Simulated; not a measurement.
# Ru4Tl2, PBE: a self-consistent calculation at fixed positions

Program: an electronic-structure code (development build), plane waves with its own PAW datasets. The cell is a known structure type with other elements put in, then strained and with its atoms displaced. It was generated, and needn't be a real material.

## Input

Lengths are in Å, energies in eV and positions fractional. Keys for the starting density, mixing and convergence are left out.

```yaml
crystal:
  lattice:
    - [-0.007722, 3.630433, 3.842263]
    - [3.885955, -0.019387, 3.853928]
    - [3.962515, 3.718658, -0.095948]
  atoms:
    - { symbol: Ru, position: [0.583807, 0.576262, 0.719823] }
    - { symbol: Ru, position: [0.016809, 0.640428, 0.678663] }
    - { symbol: Ru, position: [0.583879, 0.721429, 0.075133] }
    - { symbol: Ru, position: [0.588517, 0.106034, 0.638428] }
    - { symbol: Tl, position: [0.009852, 0.987217, 0.019751] }
    - { symbol: Tl, position: [0.253176, 0.268359, 0.244123] }
kpoints:
  mp_grid: { grid: [4, 4, 4], shift: [0.0, 0.0, 0.0] }
magnetization:
  spin_polarized: false
scf:
  occupations: { method: fermi_dirac, width: 0.0327 }
  lower_state_search: "off"
hamiltonian:
  pseudopotentials: { kind: paw }
  xc: pbe
basis:
  ecutwfc: 420
```

## Result

- Free energy: -46396.6842 eV per cell, -7732.7807 eV per atom (its zero depends on the PAW datasets)
- Energy extrapolated to zero smearing: -46396.6670 eV per cell
- Valence electrons: 90
- k-points at the start of the run: 36
- Spin: not polarised

Electrons near each atom are the smooth valence density's integral over a sphere (radii in Å: Ru 1.40, Tl 1.40). The spheres may overlap, only waves up to 11 Å⁻¹ are summed, and the values aren't ionic charges.

| Atom | Electrons |
|---|---|
| Ru 1 | 15.23 |
| Ru 2 | 15.33 |
| Ru 3 | 15.49 |
| Ru 4 | 15.33 |
| Tl 5 | 11.35 |
| Tl 6 | 11.31 |

Long-wave Fourier components of the smooth valence density, as its integral over the cell times exp(-iG·r), in electrons:

| h k l | d, Å | Re | Im |
|---|---|---|---|
| 0 0 1 | 4.525 | 5.14 | 17.0 |
| 0 1 0 | 4.409 | -3.07 | 11.4 |
| 1 0 0 | 4.384 | -10.5 | 7.82 |
| 1 1 1 | 4.377 | -2.28 | -13.0 |
| 0 1 1 | 3.927 | -5.36 | 1.37 |
| 1 1 0 | 3.894 | -8.12 | 1.17 |
| 1 0 1 | 3.683 | -12.3 | -3.43 |
| 1 0 -1 | 2.795 | 13.4 | 2.49 |
| 1 2 1 | 2.736 | 11.4 | -11.1 |
| 0 1 -1 | 2.714 | 12.1 | 14.4 |
| 1 1 2 | 2.710 | 13.9 | 1.57 |
| 1 -1 0 | 2.663 | 11.4 | -1.15 |
| 2 1 1 | 2.639 | 14.1 | -4.51 |
| 0 1 2 | 2.384 | 19.7 | 4.08 |

This state isn't known to be the ground state.
